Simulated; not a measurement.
# ZnSn2Te4IrS2, r2SCAN: a self-consistent calculation at fixed positions

Program: an electronic-structure code (development build), plane waves with its own PAW datasets. The cell is a stack of two films. It was generated, and needn't be a real material.

## Input

Lengths are in Å, energies in eV and positions fractional. Keys for the starting density, mixing and convergence are left out.

```yaml
crystal:
  lattice:
    - [6.738098, 0.08494, 0.125071]
    - [2.37005, 5.642374, -0.081224]
    - [0.162599, -0.192062, 8.554573]
  atoms:
    - { symbol: Zn, position: [0.848519, 0.087127, 0.334583] }
    - { symbol: Sn, position: [0.449552, 0.788235, 0.487541] }
    - { symbol: Sn, position: [0.098395, 0.459022, 0.665109] }
    - { symbol: Te, position: [0.745756, 0.463681, 0.62765] }
    - { symbol: Te, position: [0.186839, 0.655881, 0.395915] }
    - { symbol: Te, position: [0.524301, 0.008166, 0.212585] }
    - { symbol: Te, position: [0.974026, 0.357591, 0.041448] }
    - { symbol: Ir, position: [0.72402, 0.927629, 0.878924] }
    - { symbol: S, position: [0.124272, 0.682669, 0.852894] }
    - { symbol: S, position: [0.277674, 0.172166, 0.8469] }
kpoints:
  mp_grid: { grid: [3, 3, 2], shift: [0.5, 0.5, 0.5] }
magnetization:
  spin_polarized: true
scf:
  occupations: { method: fermi_dirac, width: 0.0313 }
hamiltonian:
  pseudopotentials: { kind: paw }
  xc: r2scan
basis:
  ecutwfc: 500
```

## Result

- Free energy: -57134.4663 eV per cell, -5713.4466 eV per atom (its zero depends on the PAW datasets)
- Energy extrapolated to zero smearing: -57134.4571 eV per cell
- Valence electrons: 133
- k-points at the start of the run: 9
- Spin: collinear
- Total spin moment of the cell: about 1.4 μB

Electrons near each atom are the smooth valence density's integral over a sphere (radii in Å: Zn 1.40, Sn 1.40, Te 1.40, Ir 1.40, S 1.32). The spheres may overlap, only waves up to 11 Å⁻¹ are summed, and the values aren't ionic charges. The spin moments are the program's own, from other spheres that don't overlap.

| Atom | Electrons | Spin moment, μB |
|---|---|---|
| Zn 1 | 10.92 | 0.00 |
| Sn 2 | 12.49 | -0.03 |
| Sn 3 | 12.79 | 0.01 |
| Te 4 | 14.36 | 0.00 |
| Te 5 | 14.32 | -0.01 |
| Te 6 | 14.04 | 0.01 |
| Te 7 | 13.97 | 0.00 |
| Ir 8 | 15.47 | 1.15 |
| S 9 | 5.50 | 0.02 |
| S 10 | 5.34 | 0.01 |

Long-wave Fourier components of the smooth valence density, as its integral over the cell times exp(-iG·r), in electrons:

| h k l | d, Å | Re | Im |
|---|---|---|---|
| 0 0 1 | 8.544 | -11.4 | 3.39 |
| 1 0 0 | 6.173 | 9.79 | 9.82 |
| 0 1 0 | 5.608 | -1.60 | 6.28 |
| 1 1 0 | 5.350 | -19.9 | 0.74 |
| 1 0 1 | 5.132 | 3.56 | 20.8 |
| 1 0 -1 | 4.884 | 13.1 | 1.31 |
| 0 1 -1 | 4.788 | 16.9 | 4.95 |
| 0 1 1 | 4.594 | 15.9 | -39.9 |
| 1 1 1 | 4.539 | -19.0 | -5.78 |
| 1 1 -1 | 4.530 | -27.8 | 18.8 |
| 0 0 2 | 4.272 | 0.92 | 9.87 |
| 1 0 2 | 3.602 | 9.48 | -4.00 |
| 1 -1 0 | 3.510 | -38.3 | 31.3 |
| 0 1 -2 | 3.475 | 6.14 | -19.6 |

This state isn't known to be the ground state.
